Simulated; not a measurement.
# Mg2Se2Zn2Sb2, r2SCAN50: a self-consistent calculation at fixed positions

Program: an electronic-structure code (development build), plane waves with its own PAW datasets. The cell is a known structure type with other elements put in, then strained and with its atoms displaced. It was generated, and needn't be a real material.

## Input

Lengths are in Å, energies in eV and positions fractional. Keys for the starting density, mixing and convergence are left out.

```yaml
crystal:
  lattice:
    - [4.267989, -0.074292, -0.015534]
    - [-0.074292, 4.277257, -0.018698]
    - [-0.034225, -0.041197, 10.066759]
  atoms:
    - { symbol: Mg, position: [0.782577, 0.72035, 0.365321] }
    - { symbol: Mg, position: [0.246992, 0.233135, 0.669164] }
    - { symbol: Se, position: [0.248563, 0.7375, 0.496663] }
    - { symbol: Se, position: [0.694296, 0.194825, 0.503848] }
    - { symbol: Zn, position: [0.175856, 0.787168, 0.993709] }
    - { symbol: Zn, position: [0.753634, 0.217343, 0.987825] }
    - { symbol: Sb, position: [0.232707, 0.200249, 0.141366] }
    - { symbol: Sb, position: [0.746601, 0.703631, 0.803505] }
kpoints:
  mp_grid: { grid: [3, 3, 1], shift: [0, 0, 0] }
magnetization:
  spin_polarized: false
scf:
  occupations: { method: fermi_dirac }
hamiltonian:
  pseudopotentials: { kind: paw }
  xc: r2scan50
basis:
  ecutwfc: 500
```

## Result

The hybrid ran on the mesh above. Its free energy and density were then corrected to a 4×4×2 mesh, by adding the change that an r2SCAN run showed between the two meshes.

- Free energy: -34449.7659 eV per cell, -4306.2207 eV per atom (its zero depends on the PAW datasets)
- Valence electrons: 106
- k-points at the start of the run: 5
- Spin: not polarised

Electrons near each atom are the smooth valence density's integral over a sphere (radii in Å: Mg 1.40, Se 1.40, Zn 1.40, Sb 1.40). The spheres may overlap, only waves up to 11 Å⁻¹ are summed, and the values aren't ionic charges.

| Atom | Electrons |
|---|---|
| Mg 1 | 9.03 |
| Mg 2 | 8.77 |
| Se 3 | 15.16 |
| Se 4 | 15.15 |
| Zn 5 | 11.40 |
| Zn 6 | 11.26 |
| Sb 7 | 13.32 |
| Sb 8 | 13.15 |

Long-wave Fourier components of the smooth valence density, as its integral over the cell times exp(-iG·r), in electrons:

| h k l | d, Å | Re | Im |
|---|---|---|---|
| 0 0 1 | 10.066 | -5.13 | 4.95 |
| 0 0 2 | 5.033 | 30.9 | -0.83 |
| 0 1 0 | 4.275 | 7.30 | 0.59 |
| 1 0 0 | 4.266 | 3.09 | 0.14 |
| 0 1 -1 | 3.947 | 7.00 | -1.80 |
| 1 0 -1 | 3.938 | 15.4 | -0.62 |
| 0 1 1 | 3.923 | -1.90 | -8.59 |
| 1 0 1 | 3.918 | 1.16 | -4.87 |
| 0 0 3 | 3.355 | -9.13 | -11.1 |
| 0 1 -2 | 3.272 | 36.4 | 4.79 |
| 1 0 -2 | 3.266 | 28.3 | -3.07 |
| 0 1 2 | 3.245 | -20.0 | -7.89 |
| 1 0 2 | 3.243 | -28.0 | -1.44 |
| 1 -1 0 | 3.074 | -5.79 | -10.5 |

This state isn't known to be the ground state.
